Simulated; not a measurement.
# PtAl2, PBE: a self-consistent calculation at fixed positions

Program: an electronic-structure code (development build), plane waves with its own PAW datasets. The cell is strained, with displaced atoms. It was generated, and needn't be a real material.

## Input

Lengths are in Å, energies in eV and positions fractional. Keys for the starting density, mixing and convergence are left out.

```yaml
crystal:
  lattice:
    - [-0.000622, 3.012282, 3.018093]
    - [3.022481, -0.004887, 3.022359]
    - [3.019552, 3.013619, -0.001958]
  atoms:
    - { symbol: Pt, position: [0.993462, 0.003536, 0.00843] }
    - { symbol: Al, position: [0.251286, 0.23629, 0.251367] }
    - { symbol: Al, position: [0.743385, 0.754509, 0.753942] }
kpoints:
  mp_grid: { grid: [5, 5, 5], shift: [0.0, 0.0, 0.0] }
magnetization:
  spin_polarized: false
scf:
  occupations: { method: fermi_dirac }
  lower_state_search: "off"
hamiltonian:
  pseudopotentials: { kind: paw }
  xc: pbe
basis:
  ecutwfc: 420
```

## Result

- Free energy: -13600.5908 eV per cell, -4533.5303 eV per atom (its zero depends on the PAW datasets)
- Energy extrapolated to zero smearing: -13600.5612 eV per cell
- Valence electrons: 24
- k-points at the start of the run: 63
- Spin: not polarised

Electrons near each atom are the smooth valence density's integral over a sphere (radii in Å: Pt 1.40, Al 1.40). The spheres may overlap, only waves up to 11 Å⁻¹ are summed, and the values aren't ionic charges.

| Atom | Electrons |
|---|---|
| Pt 1 | 17.22 |
| Al 2 | 2.16 |
| Al 3 | 2.15 |

Long-wave Fourier components of the smooth valence density, as its integral over the cell times exp(-iG·r), in electrons:

| h k l | d, Å | Re | Im |
|---|---|---|---|
| 0 1 0 | 3.491 | 12.4 | -0.28 |
| 0 0 1 | 3.486 | 12.3 | -0.66 |
| 1 0 0 | 3.485 | 12.2 | 0.51 |
| 1 1 1 | 3.483 | 12.2 | -0.43 |
| 0 1 1 | 3.021 | 9.93 | -0.85 |
| 1 1 0 | 3.021 | 9.96 | 0.16 |
| 1 0 1 | 3.015 | 9.95 | -0.13 |
| 1 2 1 | 2.137 | 6.87 | -0.40 |
| 0 1 -1 | 2.136 | 6.89 | 0.21 |
| 1 -1 0 | 2.136 | 6.86 | 0.44 |
| 1 0 -1 | 2.135 | 6.83 | 0.65 |
| 1 1 2 | 2.133 | 6.82 | -0.61 |
| 2 1 1 | 2.132 | 6.83 | 0.04 |
| 1 2 0 | 1.823 | 5.24 | -0.01 |

This state isn't known to be the ground state.
